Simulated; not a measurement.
# Ta3F9, PBE: a self-consistent calculation at fixed positions

Program: an electronic-structure code (development build), plane waves with its own PAW datasets. The cell is a slab in vacuum. It was generated, and needn't be a real material.

## Input

Lengths are in Å, energies in eV and positions fractional. Keys for the starting density, mixing and convergence are left out.

```yaml
crystal:
  lattice:
    - [3.852811, 0.0, 0.0]
    - [0.021724, -3.925166, 0.0]
    - [0.0, 0.0, 20.807548]
  atoms:
    - { symbol: Ta, position: [0.973228, 0.977371, 0.146889] }
    - { symbol: Ta, position: [0.965915, 0.969522, 0.330287] }
    - { symbol: Ta, position: [0.934613, 0.97239, 0.518968] }
    - { symbol: F, position: [0.529785, 0.994891, 0.14629] }
    - { symbol: F, position: [0.455521, 0.979527, 0.328094] }
    - { symbol: F, position: [0.426342, 0.971343, 0.522146] }
    - { symbol: F, position: [0.026599, 0.010385, 0.050933] }
    - { symbol: F, position: [0.939506, 0.990602, 0.236321] }
    - { symbol: F, position: [0.97042, 0.998613, 0.420343] }
    - { symbol: F, position: [0.969239, 0.527363, 0.144898] }
    - { symbol: F, position: [0.970345, 0.483143, 0.334708] }
    - { symbol: F, position: [0.913858, 0.469278, 0.527049] }
kpoints:
  mp_grid: { grid: [5, 5, 1], shift: [0.5, 0.0, 0.0] }
magnetization:
  spin_polarized: false
scf:
  occupations: { method: fermi_dirac }
  lower_state_search: "off"
hamiltonian:
  pseudopotentials: { kind: paw }
  xc: pbe
basis:
  ecutwfc: 420
```

## Result

- Free energy: -37070.3065 eV per cell, -3089.1922 eV per atom (its zero depends on the PAW datasets)
- Energy extrapolated to zero smearing: -37070.1592 eV per cell
- Valence electrons: 102
- k-points at the start of the run: 13
- Spin: not polarised

Electrons near each atom are the smooth valence density's integral over a sphere (radii in Å: Ta 1.40, F 0.96). The spheres may overlap, only waves up to 11 Å⁻¹ are summed, and the values aren't ionic charges.

| Atom | Electrons |
|---|---|
| Ta 1 | 12.86 |
| Ta 2 | 12.39 |
| Ta 3 | 11.86 |
| F 4 | 6.95 |
| F 5 | 6.86 |
| F 6 | 6.85 |
| F 7 | 6.67 |
| F 8 | 6.88 |
| F 9 | 6.83 |
| F 10 | 6.89 |
| F 11 | 6.83 |
| F 12 | 6.81 |

Long-wave Fourier components of the smooth valence density, as its integral over the cell times exp(-iG·r), in electrons:

| h k l | d, Å | Re | Im |
|---|---|---|---|
| 0 0 1 | 20.808 | -22.0 | -53.2 |
| 0 0 2 | 10.404 | 7.02 | -9.38 |
| 0 0 3 | 6.936 | -18.6 | -3.93 |
| 0 0 4 | 5.202 | -5.13 | -19.1 |
| 0 0 5 | 4.162 | -22.9 | 36.0 |
| 0 1 0 | 3.925 | 43.1 | 5.51 |
| 0 1 1 | 3.857 | -2.37 | -24.9 |
| 0 1 -1 | 3.857 | -9.45 | 22.7 |
| 1 0 0 | 3.853 | 41.3 | 10.9 |
| 1 0 1 | 3.788 | 0.29 | -26.4 |
| 1 0 -1 | 3.788 | -11.3 | 18.8 |
| 0 1 2 | 3.672 | 3.95 | -3.24 |
| 0 1 -2 | 3.672 | 2.21 | 1.49 |
| 1 0 2 | 3.613 | 5.62 | -2.47 |

This state isn't known to be the ground state.
